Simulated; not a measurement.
# Bi4S4Br4, PBE: a self-consistent calculation at fixed positions

Program: an electronic-structure code (development build), plane waves with its own PAW datasets. The cell is strained, with displaced atoms. It was generated, and needn't be a real material.

## Input

Lengths are in Å, energies in eV and positions fractional. Keys for the starting density, mixing and convergence are left out.

```yaml
crystal:
  lattice:
    - [7.947339, -0.05494, 0.009045]
    - [-0.066448, 9.359538, 0.044906]
    - [0.004522, 0.018564, 3.909703]
  atoms:
    - { symbol: Bi, position: [0.109335, 0.13428, 0.16435] }
    - { symbol: Bi, position: [0.903622, 0.838388, 0.64779] }
    - { symbol: Bi, position: [0.662149, 0.360901, 0.239188] }
    - { symbol: Bi, position: [0.379365, 0.624843, 0.742894] }
    - { symbol: S, position: [0.803136, 0.050536, 0.329016] }
    - { symbol: S, position: [0.162963, 0.937547, 0.781005] }
    - { symbol: S, position: [0.303488, 0.462424, 0.2455] }
    - { symbol: S, position: [0.676868, 0.502034, 0.767435] }
    - { symbol: Br, position: [0.529856, 0.820444, 0.237044] }
    - { symbol: Br, position: [0.556112, 0.203178, 0.772846] }
    - { symbol: Br, position: [0.961432, 0.705015, 0.246745] }
    - { symbol: Br, position: [0.016257, 0.297875, 0.762455] }
kpoints:
  mp_grid: { grid: [3, 2, 5], shift: [0.5, 0.0, 0.5] }
magnetization:
  spin_polarized: false
scf:
  occupations: { method: cold, width: 0.0336 }
  lower_state_search: "off"
hamiltonian:
  pseudopotentials: { kind: paw }
  xc: pbe
basis:
  ecutwfc: 420
```

## Result

- Free energy: -64321.4247 eV per cell, -5360.1187 eV per atom (its zero depends on the PAW datasets)
- Energy extrapolated to zero smearing: -64321.4247 eV per cell
- Valence electrons: 112
- k-points at the start of the run: 16
- Spin: not polarised

Electrons near each atom are the smooth valence density's integral over a sphere (radii in Å: Bi 1.40, S 1.32, Br 1.40). The spheres may overlap, only waves up to 11 Å⁻¹ are summed, and the values aren't ionic charges.

| Atom | Electrons |
|---|---|
| Bi 1 | 13.02 |
| Bi 2 | 13.50 |
| Bi 3 | 13.07 |
| Bi 4 | 12.77 |
| S 5 | 5.37 |
| S 6 | 5.57 |
| S 7 | 5.38 |
| S 8 | 5.69 |
| Br 9 | 6.10 |
| Br 10 | 6.28 |
| Br 11 | 6.77 |
| Br 12 | 6.35 |

Long-wave Fourier components of the smooth valence density, as its integral over the cell times exp(-iG·r), in electrons:

| h k l | d, Å | Re | Im |
|---|---|---|---|
| 0 1 0 | 9.358 | -1.67 | -0.54 |
| 1 0 0 | 7.947 | 5.14 | 5.73 |
| 1 -1 0 | 6.100 | 19.7 | -1.54 |
| 1 1 0 | 6.016 | 26.0 | 0.12 |
| 0 2 0 | 4.679 | -8.60 | 2.42 |
| 1 -2 0 | 4.057 | 14.6 | -5.87 |
| 1 2 0 | 4.008 | -24.5 | -3.79 |
| 2 0 0 | 3.973 | 6.42 | -4.15 |
| 0 0 1 | 3.910 | 0.21 | -0.21 |
| 2 -1 0 | 3.676 | 35.1 | -10.4 |
| 2 1 0 | 3.639 | -22.2 | 1.64 |
| 0 1 1 | 3.620 | -15.8 | -11.1 |
| 0 1 -1 | 3.595 | 13.6 | -6.29 |
| 1 0 1 | 3.511 | 3.02 | -8.03 |

This state isn't known to be the ground state.
